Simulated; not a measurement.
# Eu4OBi2, r2SCAN: a self-consistent calculation at fixed positions

Program: an electronic-structure code (development build), plane waves with its own PAW datasets. The cell is a known structure type with other elements put in, at an estimated volume. It was generated, and needn't be a real material.

## Input

Lengths are in Å, energies in eV and positions fractional. Keys for the starting density, mixing and convergence are left out.

```yaml
crystal:
  lattice:
    - [0.0, 4.974086, 0.0]
    - [4.974086, 0.0, 0.0]
    - [2.487043, 2.487043, -8.690027]
  atoms:
    - { symbol: Eu, position: [0.5, 0.0, 0.0], spin: 7.0 }
    - { symbol: Eu, position: [0.0, 0.5, 0.0], spin: 7.0 }
    - { symbol: Eu, position: [0.3332, 0.3332, 0.3336], spin: 7.0 }
    - { symbol: Eu, position: [0.6668, 0.6668, 0.6664], spin: 7.0 }
    - { symbol: O, position: [0.5, 0.5, 0.0], spin: 0.0 }
    - { symbol: Bi, position: [0.1387, 0.1387, 0.7226], spin: 0.0 }
    - { symbol: Bi, position: [0.8613, 0.8613, 0.2774], spin: 0.0 }
kpoints:
  mp_grid: { grid: [4, 4, 2], shift: [0.0, 0.0, 0.5] }
magnetization:
  spin_polarized: true
scf:
  occupations: { method: fermi_dirac, width: 0.0164 }
hamiltonian:
  pseudopotentials: { kind: paw }
  xc: r2scan
basis:
  ecutwfc: 500
```

## Result

- Free energy: -60520.7362 eV per cell, -8645.8195 eV per atom (its zero depends on the PAW datasets)
- Energy extrapolated to zero smearing: -60520.7360 eV per cell
- Valence electrons: 104
- k-points at the start of the run: 10
- Spin: collinear
- Total spin moment of the cell: about 28.0 μB

Electrons near each atom are the smooth valence density's integral over a sphere (radii in Å: Eu 1.40, O 0.95, Bi 1.40). The spheres may overlap, only waves up to 11 Å⁻¹ are summed, and the values aren't ionic charges. The spin moments are the program's own, from other spheres that don't overlap.

| Atom | Electrons | Spin moment, μB |
|---|---|---|
| Eu 1 | 14.87 | 6.67 |
| Eu 2 | 14.87 | 6.67 |
| Eu 3 | 14.77 | 6.87 |
| Eu 4 | 14.77 | 6.87 |
| O 5 | 5.64 | -0.11 |
| Bi 6 | 13.02 | -0.12 |
| Bi 7 | 13.02 | -0.12 |

Long-wave Fourier components of the smooth valence density, as its integral over the cell times exp(-iG·r), in electrons:

| h k l | d, Å | Re | Im |
|---|---|---|---|
| 0 0 1 | 8.690 | 16.7 | 0.00 |
| 0 1 0 | 4.782 | -3.68 | 0.00 |
| 0 1 1 | 4.782 | -3.69 | 0.00 |
| 1 0 0 | 4.782 | -3.68 | 0.00 |
| 1 0 1 | 4.782 | -3.69 | 0.00 |
| 0 0 2 | 4.345 | -2.58 | 0.00 |
| 0 1 2 | 3.774 | 0.84 | 0.00 |
| 0 1 -1 | 3.774 | 0.84 | 0.00 |
| 1 0 2 | 3.774 | 0.84 | 0.00 |
| 1 0 -1 | 3.774 | 0.84 | 0.00 |
| 1 1 1 | 3.517 | 23.6 | 0.00 |
| 1 -1 0 | 3.517 | 23.6 | 0.00 |
| 1 1 0 | 3.260 | -29.5 | 0.00 |
| 1 1 2 | 3.260 | -29.5 | 0.00 |

This state isn't known to be the ground state.
